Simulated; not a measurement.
# S2K2Cu2, PBE0: a self-consistent calculation at fixed positions

Program: an electronic-structure code (development build), plane waves with its own PAW datasets. The cell is a known structure type with other elements put in, then strained and with its atoms displaced. It was generated, and needn't be a real material.

## Input

Lengths are in Å, energies in eV and positions fractional. Keys for the starting density, mixing and convergence are left out.

```yaml
crystal:
  lattice:
    - [4.057636, 0.056221, 0.056324]
    - [-1.98013, 3.424411, -0.046784]
    - [0.128548, -0.049076, 9.360875]
  atoms:
    - { symbol: S, position: [0.297988, 0.663577, 0.237845], spin: 0.0 }
    - { symbol: S, position: [0.593217, 0.318811, 0.748947], spin: 0.0 }
    - { symbol: K, position: [0.994538, 0.96993, 0.006773], spin: 0.0 }
    - { symbol: K, position: [0.05706, 0.995659, 0.504368], spin: 0.0 }
    - { symbol: Cu, position: [0.293159, 0.706933, 0.755933], spin: 1.0 }
    - { symbol: Cu, position: [0.685416, 0.345058, 0.241427], spin: 1.0 }
kpoints:
  mp_grid: { grid: [3, 3, 1], shift: [0, 0, 0] }
magnetization:
  spin_polarized: true
scf:
  occupations: { method: fermi_dirac }
hamiltonian:
  pseudopotentials: { kind: paw }
  xc: pbe0
basis:
  ecutwfc: 420
```

## Result

The hybrid ran on the mesh above. Its free energy and density were then corrected to a 5×5×2 mesh, by adding the change that a PBE run showed between the two meshes.

- Free energy: -18136.4243 eV per cell, -3022.7374 eV per atom (its zero depends on the PAW datasets)
- Valence electrons: 68
- k-points at the start of the run: 5
- Spin: collinear, with every site's spin moment under 0.01 μB

Electrons near each atom are the smooth valence density's integral over a sphere (radii in Å: S 1.32, K 1.40, Cu 1.40). The spheres may overlap, only waves up to 11 Å⁻¹ are summed, and the values aren't ionic charges.

| Atom | Electrons |
|---|---|
| S 1 | 5.46 |
| S 2 | 5.50 |
| K 3 | 7.88 |
| K 4 | 7.86 |
| Cu 5 | 18.71 |
| Cu 6 | 18.66 |

Long-wave Fourier components of the smooth valence density, as the integral over the cell of the density times exp(-iG·r), in electrons:

| h k l | d, Å | Re | Im |
|---|---|---|---|
| 0 0 1 | 9.358 | 2.08 | -0.09 |
| 0 0 2 | 4.679 | -29.0 | -2.25 |
| 1 0 0 | 3.540 | -3.01 | -3.92 |
| 1 -1 0 | 3.454 | -13.4 | -8.89 |
| 0 1 0 | 3.451 | -4.64 | 3.17 |
| 1 0 1 | 3.332 | 23.8 | 2.20 |
| 1 0 -1 | 3.291 | -24.1 | 1.95 |
| 1 -1 1 | 3.272 | -15.9 | -2.34 |
| 0 1 -1 | 3.250 | 20.8 | -3.74 |
| 0 1 1 | 3.226 | -22.4 | 5.64 |
| 1 -1 -1 | 3.210 | 14.5 | 4.36 |
| 0 0 3 | 3.119 | -4.63 | -0.41 |
| 1 0 2 | 2.849 | 23.5 | -0.09 |
| 1 -1 2 | 2.819 | 29.0 | 2.21 |

This state isn't known to be the ground state.
